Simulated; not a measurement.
# F4C2N2, HSE06: a self-consistent calculation at fixed positions

Program: an electronic-structure code (development build), plane waves with its own PAW datasets. The cell is a known structure type with other elements put in, at an estimated volume. It was generated, and needn't be a real material.

## Input

Lengths are in Å, energies in eV and positions fractional. Keys for the starting density, mixing and convergence are left out.

```yaml
crystal:
  lattice:
    - [3.988418, 2.469239, 0.0]
    - [3.988418, -2.469239, 0.0]
    - [0.0, 0.0, -4.461153]
  atoms:
    - { symbol: F, position: [0.424, 0.826, 0.932] }
    - { symbol: F, position: [0.576, 0.174, 0.432] }
    - { symbol: F, position: [0.174, 0.576, 0.932] }
    - { symbol: F, position: [0.826, 0.424, 0.432] }
    - { symbol: C, position: [0.129, 0.871, 0.0] }
    - { symbol: C, position: [0.871, 0.129, 0.5] }
    - { symbol: "N", position: [0.915, 0.085, 0.797] }
    - { symbol: "N", position: [0.085, 0.915, 0.297] }
kpoints:
  mp_grid: { grid: [3, 3, 3], shift: [0, 0, 0] }
magnetization:
  spin_polarized: false
scf:
  occupations: { method: fermi_dirac, width: 0.1069 }
hamiltonian:
  pseudopotentials: { kind: paw }
  xc: hse06
basis:
  ecutwfc: 420
```

## Result

The hybrid ran on the mesh above. Its free energy and density were then corrected to a 4×4×4 mesh, by adding the change that a PBE run showed between the two meshes.

- Free energy: -4492.5310 eV per cell, -561.5664 eV per atom (its zero depends on the PAW datasets)
- Valence electrons: 46
- k-points at the start of the run: 8
- Spin: not polarised

Electrons near each atom are the smooth valence density's integral over a sphere (radii in Å: F 0.96, C 1.06, N 1.02). The spheres may overlap, only waves up to 11 Å⁻¹ are summed, and the values aren't ionic charges.

| Atom | Electrons |
|---|---|
| F 1 | 6.90 |
| F 2 | 6.90 |
| F 3 | 6.90 |
| F 4 | 6.90 |
| C 5 | 5.98 |
| C 6 | 5.98 |
| N 7 | 5.34 |
| N 8 | 5.34 |

Long-wave Fourier components of the smooth valence density, as its integral over the cell times exp(-iG·r), in electrons:

| h k l | d, Å | Re | Im |
|---|---|---|---|
| 0 1 0 | 4.199 | 5.23 | 0.00 |
| 1 0 0 | 4.199 | 5.23 | 0.00 |
| 1 1 0 | 3.988 | 13.1 | 0.00 |
| 0 1 1 | 3.058 | -2.75 | 15.1 |
| 0 1 -1 | 3.058 | 2.75 | 15.1 |
| 1 0 1 | 3.058 | 2.75 | -15.1 |
| 1 0 -1 | 3.058 | -2.75 | -15.1 |
| 1 -1 0 | 2.469 | -13.4 | 0.00 |
| 2 1 0 | 2.341 | 10.6 | 0.00 |
| 1 2 0 | 2.341 | 10.6 | 0.00 |
| 0 0 2 | 2.231 | 10.3 | 16.1 |
| 1 -1 1 | 2.160 | -7.86 | 7.65 |
| 1 -1 -1 | 2.160 | 7.86 | 7.65 |
| 0 2 0 | 2.099 | 2.18 | 0.00 |

This state isn't known to be the ground state.
